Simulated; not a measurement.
# F6Sn4I2, a composed functional: a self-consistent calculation at fixed positions

Program: an electronic-structure code (development build), plane waves with its own PAW datasets. The cell is a crystal's, with a point defect. It was generated, and needn't be a real material.

## Input

Lengths are in Å, energies in eV and positions fractional. Keys for the starting density, mixing and convergence are left out.

```yaml
crystal:
  lattice:
    - [0.000418, 4.439161, -0.003649]
    - [6.857884, -2.218935, -0.003939]
    - [0.007975, 0.007798, -9.492147]
  atoms:
    - { symbol: F, position: [0.214297, 0.404057, 0.454689] }
    - { symbol: Sn, position: [0.747567, 0.575205, 0.957912] }
    - { symbol: F, position: [0.220734, 0.430814, 0.047538] }
    - { symbol: F, position: [0.842429, 0.6148, 0.560821] }
    - { symbol: I, position: [0.018389, 0.009348, 0.752531] }
    - { symbol: I, position: [0.948707, 0.946366, 0.243203] }
    - { symbol: F, position: [0.302192, 0.601754, 0.736643] }
    - { symbol: F, position: [0.730177, 0.402942, 0.233002] }
    - { symbol: Sn, position: [0.397877, 0.72861, 0.557316] }
    - { symbol: Sn, position: [0.627312, 0.275286, 0.070758] }
    - { symbol: Sn, position: [0.387701, 0.707449, 0.942612] }
    - { symbol: F, position: [0.644085, 0.289071, 0.438712] }
kpoints:
  mp_grid: { grid: [4, 3, 2], shift: [0.5, 0.5, 0.5] }
magnetization:
  spin_polarized: false
scf:
  occupations: { method: fermi_dirac, width: 0.0143 }
  lower_state_search: "off"
hamiltonian:
  pseudopotentials: { kind: paw }
  xc: { exchange: { b88: 0.46, rpw86: 0.54 }, correlation: vwn5 }
basis:
  ecutwfc: 420
```

## Result

- Free energy: -44616.7915 eV per cell, -3718.0660 eV per atom (its zero depends on the PAW datasets)
- Energy extrapolated to zero smearing: -44616.7913 eV per cell
- Valence electrons: 132
- k-points at the start of the run: 12
- Spin: not polarised

Electrons near each atom are the smooth valence density's integral over a sphere (radii in Å: F 0.96, Sn 1.40, I 1.40). The spheres may overlap, only waves up to 11 Å⁻¹ are summed, and the values aren't ionic charges.

| Atom | Electrons |
|---|---|
| F 1 | 6.49 |
| Sn 2 | 12.98 |
| F 3 | 6.77 |
| F 4 | 6.67 |
| I 5 | 15.06 |
| I 6 | 14.98 |
| F 7 | 6.82 |
| F 8 | 6.78 |
| Sn 9 | 12.15 |
| Sn 10 | 12.80 |
| Sn 11 | 12.81 |
| F 12 | 6.44 |

Long-wave Fourier components of the smooth valence density, as the integral over the cell of the density times exp(-iG·r), in electrons:

| h k l | d, Å | Re | Im |
|---|---|---|---|
| 0 0 1 | 9.492 | 12.3 | 2.98 |
| 0 1 0 | 6.858 | -17.4 | 12.8 |
| 0 1 1 | 5.563 | -28.5 | -3.41 |
| 0 1 -1 | 5.554 | 15.5 | -2.45 |
| 0 0 2 | 4.746 | 13.0 | -5.97 |
| 1 0 0 | 4.224 | 1.11 | 5.85 |
| 1 -1 0 | 4.223 | 11.1 | 0.89 |
| 0 1 2 | 3.906 | -40.5 | 1.95 |
| 0 1 -2 | 3.900 | -36.6 | 2.54 |
| 1 0 1 | 3.862 | 13.0 | 6.12 |
| 1 -1 1 | 3.860 | -11.5 | -3.58 |
| 1 -1 -1 | 3.857 | 16.1 | -8.01 |
| 1 0 -1 | 3.856 | -22.9 | 8.30 |
| 0 2 0 | 3.429 | 5.49 | 1.03 |

This state isn't known to be the ground state.
